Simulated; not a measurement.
# S4GeHgCu2, a composed functional: a self-consistent calculation at fixed positions

Program: an electronic-structure code (development build), plane waves with its own PAW datasets. The cell is a slab in vacuum. It was generated, and needn't be a real material.

## Input

Lengths are in Å, energies in eV and positions fractional. Keys for the starting density, mixing and convergence are left out.

```yaml
crystal:
  lattice:
    - [6.44661, 0.0, 0.0]
    - [2.362162, 5.083638, 0.0]
    - [0.0, 0.0, 21.34193894]
  atoms:
    - { symbol: S, position: [0.892412, 0.328383, 0.49816492] }
    - { symbol: S, position: [0.336733, 0.561836, 0.42965226] }
    - { symbol: S, position: [0.049489, 0.722265, 0.60172316] }
    - { symbol: S, position: [0.495864, 0.038412, 0.54418419] }
    - { symbol: Ge, position: [0.182399, 0.415445, 0.52417414] }
    - { symbol: Hg, position: [0.011789, 0.986831, 0.39827684] }
    - { symbol: Cu, position: [0.587398, 0.713713, 0.45016133] }
    - { symbol: Cu, position: [0.784886, 0.103928, 0.58120861] }
kpoints:
  mp_grid: { grid: [3, 4, 1], shift: [0.0, 0.5, 0.0] }
magnetization:
  spin_polarized: false
scf:
  occupations: { method: fermi_dirac, width: 0.1018 }
  lower_state_search: "off"
hamiltonian:
  pseudopotentials: { kind: paw }
  xc: { exchange: { pbe: 0.74, rpbe: 0.26 }, correlation: vwn5 }
efield:
  axis: 3
  dipole_correction: true
basis:
  ecutwfc: 420
```

## Result

- Free energy: -35243.1480 eV per cell, -4405.3935 eV per atom (its zero depends on the PAW datasets)
- Energy extrapolated to zero smearing: -35243.0662 eV per cell
- Valence electrons: 96
- k-points at the start of the run: 6
- Spin: not polarised

Electrons near each atom are the smooth valence density's integral over a sphere (radii in Å: S 1.32, Ge 1.40, Hg 1.40, Cu 1.40). The spheres may overlap, only waves up to 11 Å⁻¹ are summed, and the values aren't ionic charges.

| Atom | Electrons |
|---|---|
| S 1 | 5.39 |
| S 2 | 5.32 |
| S 3 | 5.33 |
| S 4 | 5.36 |
| Ge 5 | 13.11 |
| Hg 6 | 18.48 |
| Cu 7 | 18.38 |
| Cu 8 | 18.62 |

Long-wave Fourier components of the smooth valence density, as its integral over the cell times exp(-iG·r), in electrons:

| h k l | d, Å | Re | Im |
|---|---|---|---|
| 0 0 1 | 21.342 | -85.6 | -3.71 |
| 0 0 2 | 10.671 | 58.6 | 5.46 |
| 0 0 3 | 7.114 | -24.7 | -4.47 |
| 1 0 0 | 5.846 | 12.3 | 10.8 |
| 1 0 1 | 5.639 | -13.7 | -9.95 |
| 1 0 -1 | 5.639 | -3.12 | -8.70 |
| 0 0 4 | 5.335 | -4.76 | 1.50 |
| 1 0 2 | 5.127 | 7.43 | 4.42 |
| 1 0 -2 | 5.127 | -9.39 | 5.87 |
| 0 1 0 | 5.084 | 13.3 | 2.88 |
| 1 1 0 | 5.026 | 15.3 | 5.48 |
| 0 1 1 | 4.945 | 1.06 | -3.19 |
| 0 1 -1 | 4.945 | -19.0 | -1.09 |
| 1 1 1 | 4.892 | -23.3 | -9.26 |

This state isn't known to be the ground state.
